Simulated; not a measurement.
# MgMo2O2H4, PBEsol: a self-consistent calculation at fixed positions

Program: an electronic-structure code (development build), plane waves with its own PAW datasets. The cell is a known structure type with other elements put in, then strained and with its atoms displaced. It was generated, and needn't be a real material.

## Input

Lengths are in Å, energies in eV and positions fractional. Keys for the starting density, mixing and convergence are left out.

```yaml
crystal:
  lattice:
    - [3.354592, 3.898024, -0.076325]
    - [3.394284, -3.932412, 0.048726]
    - [0.508264, 0.050129, -3.402337]
  atoms:
    - { symbol: Mg, position: [0.982156, 0.999545, 0.997653] }
    - { symbol: Mo, position: [0.228329, 0.249862, 0.426886] }
    - { symbol: Mo, position: [0.764594, 0.771704, 0.557748] }
    - { symbol: O, position: [0.238612, 0.766137, 0.018594] }
    - { symbol: O, position: [0.766769, 0.226757, 0.99854] }
    - { symbol: H, position: [0.414413, 0.79031, 0.965388] }
    - { symbol: H, position: [0.205586, 0.574286, 0.038911] }
    - { symbol: H, position: [0.590104, 0.190859, 0.035137] }
    - { symbol: H, position: [0.818569, 0.415213, 0.980387] }
kpoints:
  mp_grid: { grid: [4, 4, 5], shift: [0.5, 0.0, 0.0] }
magnetization:
  spin_polarized: false
scf:
  occupations: { method: fermi_dirac }
  lower_state_search: "off"
hamiltonian:
  pseudopotentials: { kind: paw }
  xc: pbesol
basis:
  ecutwfc: 420
```

## Result

- Free energy: -12875.8471 eV per cell, -1430.6497 eV per atom (its zero depends on the PAW datasets)
- Energy extrapolated to zero smearing: -12875.7066 eV per cell
- Valence electrons: 54
- k-points at the start of the run: 40
- Spin: not polarised

Electrons near each atom are the smooth valence density's integral over a sphere (radii in Å: Mg 1.40, Mo 1.40, O 0.95, H 0.66). The spheres may overlap, only waves up to 11 Å⁻¹ are summed, and the values aren't ionic charges.

| Atom | Electrons |
|---|---|
| Mg 1 | 11.16 |
| Mo 2 | 12.53 |
| Mo 3 | 12.61 |
| O 4 | 6.07 |
| O 5 | 6.14 |
| H 6 | 1.31 |
| H 7 | 1.05 |
| H 8 | 1.28 |
| H 9 | 1.05 |

Long-wave Fourier components of the smooth valence density, as its integral over the cell times exp(-iG·r), in electrons:

| h k l | d, Å | Re | Im |
|---|---|---|---|
| 0 1 0 | 5.114 | 10.7 | -0.04 |
| 1 0 0 | 5.040 | 11.3 | 0.98 |
| 1 -1 0 | 3.914 | 15.5 | 3.18 |
| 0 0 1 | 3.399 | 3.45 | -1.22 |
| 1 1 0 | 3.335 | 0.58 | 1.68 |
| 1 0 1 | 3.013 | -1.11 | 0.31 |
| 0 1 1 | 2.965 | 0.86 | 0.24 |
| 0 1 -1 | 2.713 | 11.3 | -0.65 |
| 1 0 -1 | 2.656 | 11.2 | 0.60 |
| 1 -1 1 | 2.607 | -14.3 | 0.13 |
| 1 1 1 | 2.585 | 25.8 | 0.50 |
| 0 2 0 | 2.557 | -14.0 | 1.36 |
| 1 -1 -1 | 2.527 | -14.1 | 0.13 |
| 2 0 0 | 2.520 | -14.0 | 1.27 |

This state isn't known to be the ground state.
